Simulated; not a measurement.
# As4Te6, PBEsol: a self-consistent calculation at fixed positions

Program: an electronic-structure code (development build), plane waves with its own PAW datasets. The cell matches entry 9017478 of the Crystallography Open Database, at 1.043 times its volume per atom.

## Input

Lengths are in Å, energies in eV and positions fractional. Keys for the starting density, mixing and convergence are left out.

```yaml
crystal:
  lattice:
    - [0.0, 4.071981, 0.0]
    - [7.270235, -2.03599, 0.0]
    - [0.884396, 0.0, -9.988239]
  atoms:
    - { symbol: As, position: [0.6129, 0.2258, 0.5596] }
    - { symbol: As, position: [0.3871, 0.7742, 0.4404] }
    - { symbol: As, position: [0.201, 0.402, 0.8592] }
    - { symbol: As, position: [0.799, 0.598, 0.1408] }
    - { symbol: Te, position: [0.0289, 0.0578, 0.7116] }
    - { symbol: Te, position: [0.9711, 0.9422, 0.2884] }
    - { symbol: Te, position: [0.778, 0.556, 0.6594] }
    - { symbol: Te, position: [0.222, 0.444, 0.3406] }
    - { symbol: Te, position: [0.3747, 0.7494, 0.9637] }
    - { symbol: Te, position: [0.6253, 0.2506, 0.0363] }
kpoints:
  mp_grid: { grid: [5, 3, 2], shift: [0.0, 0.0, 0.0] }
magnetization:
  spin_polarized: false
scf:
  occupations: { method: fermi_dirac }
  lower_state_search: "off"
hamiltonian:
  pseudopotentials: { kind: paw }
  xc: pbesol
basis:
  ecutwfc: 420
```

## Result

- Free energy: -60661.1173 eV per cell, -6066.1117 eV per atom (its zero depends on the PAW datasets)
- Energy extrapolated to zero smearing: -60661.1045 eV per cell
- Valence electrons: 156
- k-points at the start of the run: 16
- Spin: not polarised

Electrons near each atom are the smooth valence density's integral over a sphere (radii in Å: As 1.40, Te 1.40). The spheres may overlap, only waves up to 11 Å⁻¹ are summed, and the values aren't ionic charges.

| Atom | Electrons |
|---|---|
| As 1 | 13.78 |
| As 2 | 13.78 |
| As 3 | 13.75 |
| As 4 | 13.75 |
| Te 5 | 14.00 |
| Te 6 | 14.00 |
| Te 7 | 14.02 |
| Te 8 | 14.02 |
| Te 9 | 14.01 |
| Te 10 | 14.01 |

Long-wave Fourier components of the smooth valence density, as its integral over the cell times exp(-iG·r), in electrons:

| h k l | d, Å | Re | Im |
|---|---|---|---|
| 0 0 1 | 9.988 | -2.59 | 0.00 |
| 0 1 0 | 7.242 | -18.6 | 0.00 |
| 0 1 1 | 6.125 | 6.96 | 0.00 |
| 0 1 -1 | 5.632 | -26.2 | 0.00 |
| 0 0 2 | 4.994 | 3.11 | 0.00 |
| 0 1 2 | 4.292 | -13.4 | 0.00 |
| 0 1 -2 | 3.952 | 5.44 | 0.00 |
| 1 -1 0 | 3.920 | -0.20 | 0.00 |
| 1 0 0 | 3.920 | -0.20 | 0.00 |
| 1 0 1 | 3.679 | -1.67 | 0.00 |
| 1 -1 -1 | 3.679 | -1.67 | 0.00 |
| 0 2 0 | 3.621 | -2.78 | 0.00 |
| 1 -1 1 | 3.620 | -2.50 | 0.00 |
| 1 0 -1 | 3.620 | -2.49 | 0.00 |

This state isn't known to be the ground state.
